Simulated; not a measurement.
# F2O2Cl2Pb3, r2SCAN: a self-consistent calculation at fixed positions

Program: an electronic-structure code (development build), plane waves with its own PAW datasets. The cell is a crystal's, with a point defect. It was generated, and needn't be a real material.

## Input

Lengths are in Å, energies in eV and positions fractional. Keys for the starting density, mixing and convergence are left out.

```yaml
crystal:
  lattice:
    - [-5.811616, -0.004152, 0.001357]
    - [-0.004134, -5.788156, 0.003428]
    - [0.000588, 2.890325, 6.32374]
  atoms:
    - { symbol: F, position: [0.502933, 0.283323, 0.53238] }
    - { symbol: F, position: [0.512194, 0.728754, 0.501314] }
    - { symbol: O, position: [0.003455, 0.277488, 0.507564] }
    - { symbol: O, position: [0.981066, 0.7525, 0.50439] }
    - { symbol: Cl, position: [0.768056, 0.251237, 0.000638] }
    - { symbol: Cl, position: [0.229333, 0.750377, 3.7e-05] }
    - { symbol: Pb, position: [0.780894, 0.903241, 0.310355] }
    - { symbol: Pb, position: [0.208315, 0.379847, 0.289945] }
    - { symbol: Pb, position: [0.206886, 0.078417, 0.684837] }
kpoints:
  mp_grid: { grid: [3, 4, 3], shift: [0.5, 0.5, 0.0] }
magnetization:
  spin_polarized: false
scf:
  occupations: { method: fermi_dirac }
  lower_state_search: "off"
hamiltonian:
  pseudopotentials: { kind: paw }
  xc: r2scan
basis:
  ecutwfc: 500
```

## Result

- Free energy: -40686.1702 eV per cell, -4520.6856 eV per atom (its zero depends on the PAW datasets)
- Energy extrapolated to zero smearing: -40686.0453 eV per cell
- Valence electrons: 82
- k-points at the start of the run: 18
- Spin: not polarised

Electrons near each atom are the smooth valence density's integral over a sphere (radii in Å: F 0.96, O 0.95, Cl 1.28, Pb 1.40). The spheres may overlap, only waves up to 11 Å⁻¹ are summed, and the values aren't ionic charges.

| Atom | Electrons |
|---|---|
| F 1 | 6.63 |
| F 2 | 6.63 |
| O 3 | 5.52 |
| O 4 | 5.54 |
| Cl 5 | 6.09 |
| Cl 6 | 6.09 |
| Pb 7 | 11.75 |
| Pb 8 | 11.78 |
| Pb 9 | 11.76 |

Long-wave Fourier components of the smooth valence density, as its integral over the cell times exp(-iG·r), in electrons:

| h k l | d, Å | Re | Im |
|---|---|---|---|
| 0 0 1 | 6.325 | -24.4 | -9.48 |
| 1 0 0 | 5.812 | 7.46 | -9.40 |
| 0 1 0 | 5.266 | 7.29 | -6.15 |
| 0 1 -1 | 5.261 | -6.55 | -6.45 |
| 1 0 1 | 4.281 | 9.07 | -1.37 |
| 1 0 -1 | 4.279 | -7.42 | 4.12 |
| 1 1 0 | 3.905 | -4.04 | 4.18 |
| 1 1 -1 | 3.902 | -6.52 | -9.77 |
| 1 -1 0 | 3.899 | 10.5 | 7.62 |
| 1 -1 1 | 3.898 | 3.30 | -6.11 |
| 0 1 1 | 3.410 | 2.45 | 6.82 |
| 0 1 -2 | 3.406 | -1.51 | 7.76 |
| 0 0 2 | 3.163 | 9.56 | 0.23 |
| 1 1 1 | 2.943 | 25.3 | 7.04 |

This state isn't known to be the ground state.
